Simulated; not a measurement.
# Sr, r2SCAN: a self-consistent calculation at fixed positions

Program: an electronic-structure code (development build), plane waves with its own PAW datasets. The system is an isolated atom, molecule or cluster in a periodic box.

## Input

Lengths are in Å, energies in eV and positions fractional. Keys for the starting density, mixing and convergence are left out.

```yaml
crystal:
  lattice:
    - [8.692129, 0.0, 0.0]
    - [0.0, 11.803856, 0.0]
    - [0.0, 0.0, 11.233008]
  atoms:
    - { symbol: Sr, position: [0.903939, 0.129034, 0.700315] }
kpoints:
  mp_grid: { grid: [1, 1, 1], shift: [0.0, 0.0, 0.0] }
magnetization:
  spin_polarized: false
scf:
  occupations: { method: fermi_dirac, width: 0.0132 }
  lower_state_search: "off"
hamiltonian:
  pseudopotentials: { kind: paw }
  xc: r2scan
basis:
  ecutwfc: 500
```

## Result

- Free energy: -3553.4141 eV per cell, -3553.4141 eV per atom (its zero depends on the PAW datasets)
- Energy extrapolated to zero smearing: -3553.4141 eV per cell
- Valence electrons: 10
- k-points at the start of the run: 1
- Spin: not polarised

Electrons near each atom are the smooth valence density's integral over a sphere (radii in Å: Sr 1.40). The spheres may overlap, only waves up to 11 Å⁻¹ are summed, and the values aren't ionic charges.

| Atom | Electrons |
|---|---|
| Sr 1 | 7.85 |

Long-wave Fourier components of the smooth valence density, as its integral over the cell times exp(-iG·r), in electrons:

| h k l | d, Å | Re | Im |
|---|---|---|---|
| 0 1 0 | 11.804 | 6.35 | -6.68 |
| 0 0 1 | 11.233 | -2.81 | 8.70 |
| 1 0 0 | 8.692 | 7.07 | 4.87 |
| 0 1 1 | 8.137 | 4.07 | 7.47 |
| 0 1 -1 | 8.137 | -7.66 | -3.68 |
| 1 1 0 | 6.999 | 7.87 | -1.65 |
| 1 -1 0 | 6.999 | 1.25 | 7.94 |
| 1 0 1 | 6.874 | -6.34 | 4.86 |
| 1 0 -1 | 6.874 | 2.29 | -7.65 |
| 1 1 1 | 5.940 | -0.79 | 7.48 |
| 1 1 -1 | 5.940 | -3.74 | -6.53 |
| 1 -1 1 | 5.940 | -7.43 | -1.17 |
| 1 -1 -1 | 5.940 | 6.71 | -3.40 |
| 0 2 0 | 5.902 | -0.38 | -7.54 |

This state isn't known to be the ground state.
